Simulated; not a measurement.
# Rh3LaB, PBE with spin-orbit coupling: a self-consistent calculation at fixed positions

Program: an electronic-structure code (development build), plane waves with its own PAW datasets. The cell is strained, with displaced atoms. It was generated, and needn't be a real material.

## Input

Lengths are in Å, energies in eV and positions fractional. Keys for the starting density, mixing and convergence are left out.

```yaml
crystal:
  lattice:
    - [4.341548, -0.038552, 0.012792]
    - [-0.038552, 4.373852, -0.014841]
    - [0.012792, -0.014841, 4.273909]
  atoms:
    - { symbol: Rh, position: [0.055386, 0.523713, 0.528345], spin: 1, spin_axis: [0.00299, -0.00347, 0.99999] }
    - { symbol: Rh, position: [0.507685, 0.003976, 0.485226], spin: 1, spin_axis: [0.00299, -0.00347, 0.99999] }
    - { symbol: Rh, position: [0.490322, 0.493923, 0.007402], spin: 1, spin_axis: [0.00299, -0.00347, 0.99999] }
    - { symbol: La, position: [0.980669, 0.97583, 0.970843] }
    - { symbol: B, position: [0.480876, 0.494926, 0.532739] }
kpoints:
  mp_grid: { grid: [4, 4, 4], shift: [0.0, 0.0, 0.5] }
magnetization:
  noncollinear: true
  spin_orbit: true
scf:
  occupations: { method: fermi_dirac }
hamiltonian:
  pseudopotentials: { kind: paw_fr }
  xc: pbe
basis:
  ecutwfc: 420
```

## Result

- Free energy: -25628.0449 eV per cell, -5125.6090 eV per atom (its zero depends on the PAW datasets)
- Energy extrapolated to zero smearing: -25627.9870 eV per cell
- Valence electrons: 65
- k-points at the start of the run: 64
- Spin: spinor wavefunctions, with every site's spin moment under 0.01 μB

Electrons near each atom are the smooth valence density's integral over a sphere (radii in Å: Rh 1.40, La 1.40, B 1.15). The spheres may overlap, only waves up to 11 Å⁻¹ are summed, and the values aren't ionic charges.

| Atom | Electrons |
|---|---|
| Rh 1 | 16.53 |
| Rh 2 | 16.33 |
| Rh 3 | 16.40 |
| La 4 | 8.36 |
| B 5 | 3.41 |

Long-wave Fourier components of the smooth valence density, as its integral over the cell times exp(-iG·r), in electrons:

| h k l | d, Å | Re | Im |
|---|---|---|---|
| 0 1 0 | 4.373 | -8.91 | 2.10 |
| 1 0 0 | 4.341 | -9.81 | -4.27 |
| 0 0 1 | 4.274 | -8.77 | 2.13 |
| 1 -1 0 | 3.108 | -5.16 | 2.73 |
| 0 1 -1 | 3.067 | -5.30 | 0.91 |
| 1 0 1 | 3.054 | -4.09 | 6.97 |
| 1 1 0 | 3.054 | -4.25 | 8.48 |
| 0 1 1 | 3.046 | -6.20 | -3.03 |
| 1 0 -1 | 3.037 | -5.35 | -0.59 |
| 1 -1 1 | 2.525 | 28.3 | -2.42 |
| 1 -1 -1 | 2.503 | 28.6 | -1.54 |
| 1 1 -1 | 2.486 | 27.9 | -3.16 |
| 1 1 1 | 2.484 | 26.2 | -3.75 |
| 0 2 0 | 2.187 | 24.9 | -1.41 |

This state isn't known to be the ground state.
